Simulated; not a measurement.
# Cu4Bi8S16K3, r2SCAN: a self-consistent calculation at fixed positions

Program: an electronic-structure code (development build), plane waves with its own PAW datasets. The cell is a crystal's, with a point defect. It was generated, and needn't be a real material.

## Input

Lengths are in Å, energies in eV and positions fractional. Keys for the starting density, mixing and convergence are left out.

```yaml
crystal:
  lattice:
    - [8.089202, 0.038542, -0.003917]
    - [1.989355, -7.031551, -0.058796]
    - [0.006934, -0.11974, -14.209429]
  atoms:
    - { symbol: Cu, position: [0.068525, 0.698518, 0.52505] }
    - { symbol: Cu, position: [0.576118, 0.703197, 0.522767] }
    - { symbol: Cu, position: [0.434613, 0.294926, 0.025167] }
    - { symbol: Cu, position: [0.931073, 0.278342, 0.01843] }
    - { symbol: Bi, position: [0.19252, 0.219064, 0.817756] }
    - { symbol: Bi, position: [0.700903, 0.224978, 0.819131] }
    - { symbol: Bi, position: [0.313791, 0.762508, 0.329904] }
    - { symbol: Bi, position: [0.811713, 0.775212, 0.312079] }
    - { symbol: S, position: [0.115158, 0.486968, 0.367531] }
    - { symbol: S, position: [0.639395, 0.490919, 0.367609] }
    - { symbol: S, position: [0.378507, 0.515221, 0.869888] }
    - { symbol: S, position: [0.878908, 0.501818, 0.865718] }
    - { symbol: S, position: [0.134492, 0.47155, 0.630157] }
    - { symbol: S, position: [0.645541, 0.45175, 0.63098] }
    - { symbol: S, position: [0.367551, 0.530238, 0.127666] }
    - { symbol: S, position: [0.862841, 0.547393, 0.136269] }
    - { symbol: Bi, position: [0.316838, 0.675984, 0.707887] }
    - { symbol: Bi, position: [0.831799, 0.667214, 0.711592] }
    - { symbol: Bi, position: [0.173173, 0.299738, 0.20825] }
    - { symbol: Bi, position: [0.668116, 0.308363, 0.202966] }
    - { symbol: S, position: [0.008128, 0.956779, 0.774712] }
    - { symbol: S, position: [0.49774, 0.956376, 0.774855] }
    - { symbol: S, position: [0.479457, 0.037635, 0.263209] }
    - { symbol: S, position: [0.992484, 0.036767, 0.275421] }
    - { symbol: K, position: [0.056733, 0.782571, 0.98549] }
    - { symbol: K, position: [0.535844, 0.790961, 0.001719] }
    - { symbol: K, position: [0.944379, 0.234596, 0.493291] }
    - { symbol: S, position: [0.214883, 0.158085, 0.9947] }
    - { symbol: S, position: [0.719261, 0.149728, 0.000487] }
    - { symbol: S, position: [0.276848, 0.872092, 0.495376] }
    - { symbol: S, position: [0.785121, 0.847914, 0.496777] }
kpoints:
  mp_grid: { grid: [3, 3, 2], shift: [0.5, 0.5, 0.0] }
magnetization:
  spin_polarized: false
scf:
  occupations: { method: gaussian, width: 0.0227 }
  lower_state_search: "off"
hamiltonian:
  pseudopotentials: { kind: paw }
  xc: r2scan
basis:
  ecutwfc: 500
```

## Result

- Free energy: -144950.1792 eV per cell, -4675.8122 eV per atom (its zero depends on the PAW datasets)
- Energy extrapolated to zero smearing: -144950.1761 eV per cell
- Valence electrons: 319
- k-points at the start of the run: 10
- Spin: not polarised

Electrons near each atom are the smooth valence density's integral over a sphere (radii in Å: Cu 1.40, Bi 1.40, S 1.32, K 1.40). The spheres may overlap, only waves up to 11 Å⁻¹ are summed, and the values aren't ionic charges.

| Atom | Electrons |
|---|---|
| Cu 1 | 18.67 |
| Cu 2 | 18.51 |
| Cu 3 | 18.70 |
| Cu 4 | 18.65 |
| Bi 5 | 12.64 |
| Bi 6 | 12.59 |
| Bi 7 | 12.63 |
| Bi 8 | 12.59 |
| S 9 | 5.26 |
| S 10 | 5.25 |
| S 11 | 5.30 |
| S 12 | 5.37 |
| S 13 | 5.40 |
| S 14 | 5.27 |
| S 15 | 5.35 |
| S 16 | 5.27 |
| Bi 17 | 12.66 |
| Bi 18 | 12.70 |
| Bi 19 | 12.61 |
| Bi 20 | 12.61 |
| S 21 | 5.26 |
| S 22 | 5.22 |
| S 23 | 5.25 |
| S 24 | 5.26 |
| K 25 | 7.82 |
| K 26 | 7.82 |
| K 27 | 7.83 |
| S 28 | 5.45 |
| S 29 | 5.46 |
| S 30 | 5.36 |
| S 31 | 5.36 |

Long-wave Fourier components of the smooth valence density, as its integral over the cell times exp(-iG·r), in electrons:

| h k l | d, Å | Re | Im |
|---|---|---|---|
| 0 0 1 | 14.208 | 9.29 | 0.97 |
| 1 0 0 | 7.794 | 9.74 | 2.50 |
| 0 0 2 | 7.104 | 11.7 | 1.57 |
| 0 1 0 | 7.040 | -36.2 | 4.94 |
| 1 0 -1 | 6.844 | -10.2 | -5.66 |
| 1 0 1 | 6.823 | -7.76 | 0.48 |
| 0 1 1 | 6.350 | -5.77 | -92.0 |
| 0 1 -1 | 6.267 | 18.2 | -86.5 |
| 1 1 0 | 6.099 | 4.64 | -7.78 |
| 1 1 1 | 5.628 | 1.03 | 8.52 |
| 1 1 -1 | 5.581 | 0.08 | 5.51 |
| 1 0 -2 | 5.260 | 3.43 | -2.06 |
| 1 0 2 | 5.241 | 5.83 | 5.41 |
| 0 1 2 | 5.043 | -7.07 | 30.4 |

This state isn't known to be the ground state.
